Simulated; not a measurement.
# HfCo2Sn, r2SCAN: a self-consistent calculation at fixed positions

Program: an electronic-structure code (development build), plane waves with its own PAW datasets. The cell matches entry 1540771 of the Crystallography Open Database, at 1.033 times its volume per atom.

## Input

Lengths are in Å, energies in eV and positions fractional. Keys for the starting density, mixing and convergence are left out.

```yaml
crystal:
  lattice:
    - [0.0, 3.142714, 3.142714]
    - [3.142714, 0.0, 3.142714]
    - [3.142714, 3.142714, 0.0]
  atoms:
    - { symbol: Hf, position: [0.0, 0.0, 0.0] }
    - { symbol: Co, position: [0.25, 0.25, 0.25] }
    - { symbol: Co, position: [0.75, 0.75, 0.75] }
    - { symbol: Sn, position: [0.5, 0.5, 0.5] }
kpoints:
  mp_grid: { grid: [5, 5, 5], shift: [0.0, 0.0, 0.0] }
magnetization:
  spin_polarized: false
scf:
  occupations: { method: fermi_dirac, width: 0.0164 }
  lower_state_search: "off"
hamiltonian:
  pseudopotentials: { kind: paw }
  xc: r2scan
basis:
  ecutwfc: 500
```

## Result

- Free energy: -32035.5074 eV per cell, -8008.8769 eV per atom (its zero depends on the PAW datasets)
- Energy extrapolated to zero smearing: -32035.5036 eV per cell
- Valence electrons: 74
- k-points at the start of the run: 10
- Spin: not polarised

Electrons near each atom are the smooth valence density's integral over a sphere (radii in Å: Hf 1.40, Co 1.39, Sn 1.40). The spheres may overlap, only waves up to 11 Å⁻¹ are summed, and the values aren't ionic charges.

| Atom | Electrons |
|---|---|
| Hf 1 | 24.06 |
| Co 2 | 16.89 |
| Co 3 | 16.89 |
| Sn 4 | 12.47 |

Long-wave Fourier components of the smooth valence density, as its integral over the cell times exp(-iG·r), in electrons:

| h k l | d, Å | Re | Im |
|---|---|---|---|
| 0 0 1 | 3.629 | 9.97 | 0.00 |
| 0 1 0 | 3.629 | 9.97 | 0.00 |
| 1 0 0 | 3.629 | 9.97 | 0.00 |
| 1 1 1 | 3.629 | 9.97 | 0.00 |
| 0 1 1 | 3.143 | 0.45 | 0.00 |
| 1 0 1 | 3.143 | 0.45 | 0.00 |
| 1 1 0 | 3.143 | 0.45 | 0.00 |
| 0 1 -1 | 2.222 | 40.4 | 0.00 |
| 1 0 -1 | 2.222 | 40.4 | 0.00 |
| 1 1 2 | 2.222 | 40.4 | 0.00 |
| 1 2 1 | 2.222 | 40.4 | 0.00 |
| 1 -1 0 | 2.222 | 40.4 | 0.00 |
| 2 1 1 | 2.222 | 40.4 | 0.00 |
| 0 1 2 | 1.895 | 6.51 | 0.00 |

This state isn't known to be the ground state.
